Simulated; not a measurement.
# ReSc, a composed functional: a self-consistent calculation at fixed positions

Program: an electronic-structure code (development build), plane waves with its own PAW datasets. The system is an isolated atom, molecule or cluster in a periodic box.

## Input

Lengths are in Å, energies in eV and positions fractional. Keys for the starting density, mixing and convergence are left out.

```yaml
crystal:
  lattice:
    - [11.639759, 0.0, 0.0]
    - [0.0, 10.178466, 0.0]
    - [0.0, 0.0, 11.443993]
  atoms:
    - { symbol: Re, position: [0.623477779, 0.576610694, 0.398507471], spin: 5.0 }
    - { symbol: Sc, position: [0.376522221, 0.423389306, 0.601492529], spin: 1.0 }
kpoints:
  mp_grid: { grid: [1, 1, 1], shift: [0.0, 0.0, 0.0] }
magnetization:
  spin_polarized: true
scf:
  occupations: { method: fermi_dirac }
hamiltonian:
  pseudopotentials: { kind: paw }
  xc: { exchange: { b88: 0.9, slater: 0.1 }, correlation: pbe }
basis:
  ecutwfc: 420
```

## Result

- Free energy: -12989.0935 eV per cell, -6494.5467 eV per atom (its zero depends on the PAW datasets)
- Energy extrapolated to zero smearing: -12989.0268 eV per cell
- Valence electrons: 26
- k-points at the start of the run: 1
- Spin: collinear
- Total spin moment of the cell: about 6.0 μB

Electrons near each atom are the smooth valence density's integral over a sphere (radii in Å: Re 1.40, Sc 1.40). The spheres may overlap, only waves up to 11 Å⁻¹ are summed, and the values aren't ionic charges. The spin moments are the program's own, from other spheres that don't overlap.

| Atom | Electrons | Spin moment, μB |
|---|---|---|
| Re 1 | 12.96 | 4.58 |
| Sc 2 | 9.26 | 1.01 |

Long-wave Fourier components of the smooth valence density, as its integral over the cell times exp(-iG·r), in electrons:

| h k l | d, Å | Re | Im |
|---|---|---|---|
| 1 0 0 | 11.640 | -17.6 | 2.84 |
| 0 0 1 | 11.444 | -19.8 | -2.40 |
| 0 1 0 | 10.178 | -21.6 | 1.84 |
| 1 0 1 | 8.161 | 23.3 | -0.53 |
| 1 0 -1 | 8.161 | 3.74 | -3.85 |
| 1 1 0 | 7.662 | 7.21 | -3.64 |
| 1 -1 0 | 7.662 | 22.2 | -1.10 |
| 0 1 1 | 7.606 | 22.9 | 0.59 |
| 0 1 -1 | 7.606 | 10.1 | -3.43 |
| 1 1 1 | 6.367 | -18.0 | 2.09 |
| 1 1 -1 | 6.367 | 6.97 | 3.49 |
| 1 -1 1 | 6.367 | -20.8 | -1.21 |
| 1 -1 -1 | 6.367 | -13.2 | 2.90 |
| 2 0 0 | 5.820 | 0.48 | -3.52 |

This state isn't known to be the ground state.
